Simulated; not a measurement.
# Sn2Lu2S2, HSE06: a self-consistent calculation at fixed positions

Program: an electronic-structure code (development build), plane waves with its own PAW datasets. The cell is a known structure type with other elements put in, then strained and with its atoms displaced. It was generated, and needn't be a real material.

## Input

Lengths are in Å, energies in eV and positions fractional. Keys for the starting density, mixing and convergence are left out.

```yaml
crystal:
  lattice:
    - [4.713511, 0.093455, 0.051528]
    - [-2.275821, 4.051046, -0.054713]
    - [0.080398, -0.052157, 7.445159]
  atoms:
    - { symbol: Sn, position: [0.356762, 0.638428, 0.295559] }
    - { symbol: Sn, position: [0.661027, 0.313077, 0.781035] }
    - { symbol: Lu, position: [0.994321, 0.053964, 0.004665] }
    - { symbol: Lu, position: [0.022439, 0.985234, 0.508968] }
    - { symbol: S, position: [0.329271, 0.64555, 0.674569] }
    - { symbol: S, position: [0.659552, 0.314585, 0.192736] }
kpoints:
  mp_grid: { grid: [3, 3, 1], shift: [0, 0, 0] }
magnetization:
  spin_polarized: false
scf:
  occupations: { method: fermi_dirac }
hamiltonian:
  pseudopotentials: { kind: paw }
  xc: hse06
basis:
  ecutwfc: 420
```

## Result

The hybrid ran on the mesh above. Its free energy and density were then corrected to a 4×5×3 mesh, by adding the change that a PBE run showed between the two meshes.

- Free energy: -43327.1934 eV per cell, -7221.1989 eV per atom (its zero depends on the PAW datasets)
- Valence electrons: 90
- k-points at the start of the run: 5
- Spin: not polarised

Electrons near each atom are the smooth valence density's integral over a sphere (radii in Å: Sn 1.40, Lu 1.40, S 1.32). The spheres may overlap, only waves up to 11 Å⁻¹ are summed, and the values aren't ionic charges.

| Atom | Electrons |
|---|---|
| Sn 1 | 12.29 |
| Sn 2 | 12.25 |
| Lu 3 | 22.75 |
| Lu 4 | 22.75 |
| S 5 | 5.28 |
| S 6 | 5.28 |

Long-wave Fourier components of the smooth valence density, as its integral over the cell times exp(-iG·r), in electrons:

| h k l | d, Å | Re | Im |
|---|---|---|---|
| 0 0 1 | 7.443 | -1.64 | 0.67 |
| 1 0 0 | 4.155 | 24.0 | -1.56 |
| 0 1 0 | 4.095 | 24.2 | -6.93 |
| 1 -1 0 | 4.014 | 26.0 | 4.67 |
| 0 0 2 | 3.722 | 16.2 | 0.44 |
| 1 0 1 | 3.647 | -8.40 | 10.9 |
| 0 1 -1 | 3.610 | -9.22 | -16.3 |
| 1 0 -1 | 3.610 | 10.3 | 7.85 |
| 1 -1 1 | 3.572 | 9.99 | 2.32 |
| 0 1 1 | 3.566 | 10.2 | -11.8 |
| 1 -1 -1 | 3.495 | -12.6 | 7.14 |
| 1 0 2 | 2.789 | 41.8 | -8.15 |
| 0 1 -2 | 2.775 | 40.3 | 2.96 |
| 1 -1 2 | 2.765 | 36.2 | -1.72 |

This state isn't known to be the ground state.
